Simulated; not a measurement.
# BaZn2O6, PBE: a self-consistent calculation at fixed positions

Program: an electronic-structure code (development build), plane waves with its own PAW datasets. The cell is a known structure type with other elements put in, at an estimated volume. It was generated, and needn't be a real material.

## Input

Lengths are in Å, energies in eV and positions fractional. Keys for the starting density, mixing and convergence are left out.

```yaml
crystal:
  lattice:
    - [2.491502, 4.315406, 0.0]
    - [-2.491502, 4.315406, 0.0]
    - [0.0, 0.0, 5.412004]
  atoms:
    - { symbol: Ba, position: [0.0, 0.0, 0.0] }
    - { symbol: Zn, position: [0.33333, 0.33334, 0.5] }
    - { symbol: Zn, position: [0.66667, 0.66666, 0.5] }
    - { symbol: O, position: [0.3875, 0.6125, 0.3159] }
    - { symbol: O, position: [0.0, 0.3875, 0.3159] }
    - { symbol: O, position: [0.6125, 0.0, 0.3159] }
    - { symbol: O, position: [0.0, 0.6125, 0.6841] }
    - { symbol: O, position: [0.6125, 0.3875, 0.6841] }
    - { symbol: O, position: [0.3875, 0.0, 0.6841] }
kpoints:
  mp_grid: { grid: [4, 4, 4], shift: [0.0, 0.0, 0.5] }
magnetization:
  spin_polarized: false
scf:
  occupations: { method: fermi_dirac }
  lower_state_search: "off"
hamiltonian:
  pseudopotentials: { kind: paw }
  xc: pbe
basis:
  ecutwfc: 420
```

## Result

- Free energy: -15981.5826 eV per cell, -1775.7314 eV per atom (its zero depends on the PAW datasets)
- Energy extrapolated to zero smearing: -15981.4556 eV per cell
- Valence electrons: 70
- k-points at the start of the run: 10
- Spin: not polarised

Electrons near each atom are the smooth valence density's integral over a sphere (radii in Å: Ba 1.40, Zn 1.40, O 0.95). The spheres may overlap, only waves up to 11 Å⁻¹ are summed, and the values aren't ionic charges.

| Atom | Electrons |
|---|---|
| Ba 1 | 7.38 |
| Zn 2 | 13.55 |
| Zn 3 | 13.55 |
| O 4 | 5.59 |
| O 5 | 5.59 |
| O 6 | 5.59 |
| O 7 | 5.59 |
| O 8 | 5.59 |
| O 9 | 5.59 |

Long-wave Fourier components of the smooth valence density, as its integral over the cell times exp(-iG·r), in electrons:

| h k l | d, Å | Re | Im |
|---|---|---|---|
| 0 0 1 | 5.412 | -27.2 | 0.00 |
| 1 1 0 | 4.315 | -9.37 | 0.00 |
| 0 1 0 | 4.315 | -9.37 | 0.00 |
| 1 0 0 | 4.315 | -9.37 | 0.00 |
| 1 1 1 | 3.374 | 14.8 | 0.00 |
| 1 1 -1 | 3.374 | 14.8 | 0.00 |
| 0 1 1 | 3.374 | 14.8 | 0.00 |
| 0 1 -1 | 3.374 | 14.8 | 0.00 |
| 1 0 1 | 3.374 | 14.8 | 0.00 |
| 1 0 -1 | 3.374 | 14.8 | 0.00 |
| 0 0 2 | 2.706 | 1.61 | 0.00 |
| 1 2 0 | 2.491 | 6.58 | 0.00 |
| 2 1 0 | 2.491 | 6.58 | 0.00 |
| 1 -1 0 | 2.491 | 6.58 | 0.00 |

This state isn't known to be the ground state.
